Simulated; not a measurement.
# Li2Mn4O8, BLYP +U: a self-consistent calculation at fixed positions

Program: an electronic-structure code (development build), plane waves with its own PAW datasets. The cell is a slab in vacuum. It was generated, and needn't be a real material.

## Input

Lengths are in Å, energies in eV and positions fractional. Keys for the starting density, mixing and convergence are left out.

```yaml
crystal:
  lattice:
    - [5.895437, 0.0, 0.0]
    - [2.918409, 5.049553, 0.0]
    - [0.0, 0.0, 12.204666]
  atoms:
    - { symbol: Li, position: [0.42153, 0.409313, 0.362594], spin: 0.0 }
    - { symbol: Li, position: [0.124912, 0.080494, 0.270143], spin: 0.0 }
    - { symbol: Mn, position: [0.617408, 0.583029, 0.117909], spin: 4.5 }
    - { symbol: Mn, position: [0.791884, 0.736782, 0.30513], spin: 4.5 }
    - { symbol: Mn, position: [0.595645, 0.105565, 0.125875], spin: 4.5 }
    - { symbol: Mn, position: [0.075285, 0.586897, 0.108325], spin: 4.5 }
    - { symbol: O, position: [0.288588, 0.290676, 0.01912], spin: 0.0 }
    - { symbol: O, position: [0.76839, 0.757812, 0.035199], spin: 0.0 }
    - { symbol: O, position: [0.280075, 0.746756, 0.028253], spin: 0.0 }
    - { symbol: O, position: [0.475061, 0.89255, 0.208603], spin: 0.0 }
    - { symbol: O, position: [0.419996, 0.430582, 0.208163], spin: 0.0 }
    - { symbol: O, position: [0.909835, 0.883937, 0.21714], spin: 0.0 }
    - { symbol: O, position: [0.730843, 0.284749, 0.024028], spin: 0.0 }
    - { symbol: O, position: [0.924991, 0.438677, 0.215772], spin: 0.0 }
kpoints:
  mp_grid: { grid: [4, 4, 1], shift: [0.0, 0.0, 0.0] }
magnetization:
  spin_polarized: true
scf:
  occupations: { method: fermi_dirac, width: 0.034 }
hamiltonian:
  pseudopotentials: { kind: paw }
  xc: blyp
  hubbard:
    projectors: all-electron-ortho-atomic
    sites: [{ species: Mn, l: d, u_eff: 6.98 }]
basis:
  ecutwfc: 420
```

## Result

- Free energy: -20573.0209 eV per cell, -1469.5015 eV per atom (its zero depends on the PAW datasets)
- Energy extrapolated to zero smearing: -20573.0065 eV per cell
- Valence electrons: 114
- k-points at the start of the run: 10
- Spin: collinear
- Total spin moment of the cell: about 14.0 μB

Electrons near each atom are the smooth valence density's integral over a sphere (radii in Å: Li 1.40, Mn 1.40, O 0.95). The spheres may overlap, only waves up to 11 Å⁻¹ are summed, and the values aren't ionic charges. The spin moments are the program's own, from other spheres that don't overlap.

| Atom | Electrons | Spin moment, μB |
|---|---|---|
| Li 1 | 2.67 | 0.01 |
| Li 2 | 3.14 | 0.01 |
| Mn 3 | 15.21 | 3.32 |
| Mn 4 | 15.23 | 3.47 |
| Mn 5 | 14.94 | 3.47 |
| Mn 6 | 15.24 | 3.23 |
| O 7 | 5.46 | -0.69 |
| O 8 | 5.68 | -0.32 |
| O 9 | 5.38 | -0.86 |
| O 10 | 5.77 | -0.06 |
| O 11 | 5.70 | -0.17 |
| O 12 | 5.85 | -0.03 |
| O 13 | 5.47 | -0.67 |
| O 14 | 5.80 | -0.01 |

Long-wave Fourier components of the smooth valence density, as the integral over the cell of the density times exp(-iG·r), in electrons:

| h k l | d, Å | Re | Im |
|---|---|---|---|
| 0 0 1 | 12.205 | 54.4 | -74.7 |
| 0 0 2 | 6.102 | -8.61 | -45.6 |
| 1 0 0 | 5.104 | -8.57 | 21.7 |
| 1 1 0 | 5.079 | -19.4 | 16.3 |
| 0 1 0 | 5.050 | -16.8 | 18.5 |
| 1 0 1 | 4.709 | 9.95 | 7.85 |
| 1 0 -1 | 4.709 | -26.8 | -0.47 |
| 1 1 1 | 4.689 | 8.86 | 25.1 |
| 1 1 -1 | 4.689 | -11.5 | -8.42 |
| 0 1 1 | 4.666 | 5.10 | 10.8 |
| 0 1 -1 | 4.666 | -26.5 | -7.75 |
| 0 0 3 | 4.068 | -3.87 | -14.5 |
| 1 0 2 | 3.915 | 0.48 | 0.80 |
| 1 0 -2 | 3.915 | -8.24 | -19.6 |

This state isn't known to be the ground state.
